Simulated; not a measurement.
# Ni2Si6Y2, r2SCAN: a self-consistent calculation at fixed positions

Program: an electronic-structure code (development build), plane waves with its own PAW datasets. The cell is strained, with displaced atoms. It was generated, and needn't be a real material.

## Input

Lengths are in Å, energies in eV and positions fractional. Keys for the starting density, mixing and convergence are left out.

```yaml
crystal:
  lattice:
    - [-3.826349, 0.003781, -0.00019]
    - [0.003721, -3.796447, 0.007552]
    - [-0.001363, 1.878174, 10.149874]
  atoms:
    - { symbol: Ni, position: [0.483698, 0.626827, 0.241904] }
    - { symbol: Si, position: [0.994808, 0.558341, 0.131703] }
    - { symbol: "Y", position: [0.001617, 0.175805, 0.339493] }
    - { symbol: Si, position: [0.480567, 0.041836, 0.107798] }
    - { symbol: Si, position: [0.503198, 0.274319, 0.579094] }
    - { symbol: Ni, position: [0.490925, 0.401742, 0.798182] }
    - { symbol: Si, position: [0.494278, 0.737518, 0.4496] }
    - { symbol: "Y", position: [0.016677, 0.828645, 0.64756] }
    - { symbol: Si, position: [0.989164, 0.502455, 0.891848] }
    - { symbol: Si, position: [0.508793, 0.944178, 0.879727] }
kpoints:
  mp_grid: { grid: [5, 5, 2], shift: [0.0, 0.0, 0.5] }
magnetization:
  spin_polarized: false
scf:
  occupations: { method: gaussian, width: 0.0797 }
  lower_state_search: "off"
hamiltonian:
  pseudopotentials: { kind: paw }
  xc: r2scan
basis:
  ecutwfc: 500
```

## Result

- Free energy: -23249.6308 eV per cell, -2324.9631 eV per atom (its zero depends on the PAW datasets)
- Energy extrapolated to zero smearing: -23249.6265 eV per cell
- Valence electrons: 82
- k-points at the start of the run: 25
- Spin: not polarised

Electrons near each atom are the smooth valence density's integral over a sphere (radii in Å: Ni 1.38, Si 1.40, Y 1.40). The spheres may overlap, only waves up to 11 Å⁻¹ are summed, and the values aren't ionic charges.

| Atom | Electrons |
|---|---|
| Ni 1 | 18.65 |
| Si 2 | 3.78 |
| Y 3 | 9.09 |
| Si 4 | 3.60 |
| Si 5 | 3.95 |
| Ni 6 | 18.91 |
| Si 7 | 4.10 |
| Y 8 | 9.20 |
| Si 9 | 3.84 |
| Si 10 | 4.15 |

Long-wave Fourier components of the smooth valence density, as its integral over the cell times exp(-iG·r), in electrons:

| h k l | d, Å | Re | Im |
|---|---|---|---|
| 0 0 1 | 10.154 | -1.38 | -0.82 |
| 0 0 2 | 5.077 | -30.7 | 6.49 |
| 1 0 0 | 3.826 | -20.3 | -3.17 |
| 0 1 0 | 3.734 | -17.1 | 2.80 |
| 0 1 -1 | 3.729 | -17.8 | -0.91 |
| 1 0 -1 | 3.581 | -8.92 | 0.49 |
| 1 0 1 | 3.580 | -9.88 | -0.12 |
| 0 0 3 | 3.385 | -6.30 | 7.40 |
| 0 1 1 | 3.317 | 3.73 | -3.07 |
| 0 1 -2 | 3.306 | 4.57 | 3.65 |
| 1 0 -2 | 3.056 | 19.8 | 8.80 |
| 1 0 2 | 3.055 | 19.0 | -4.39 |
| 0 1 2 | 2.779 | 28.1 | -7.63 |
| 0 1 -3 | 2.768 | 28.8 | 5.88 |

This state isn't known to be the ground state.
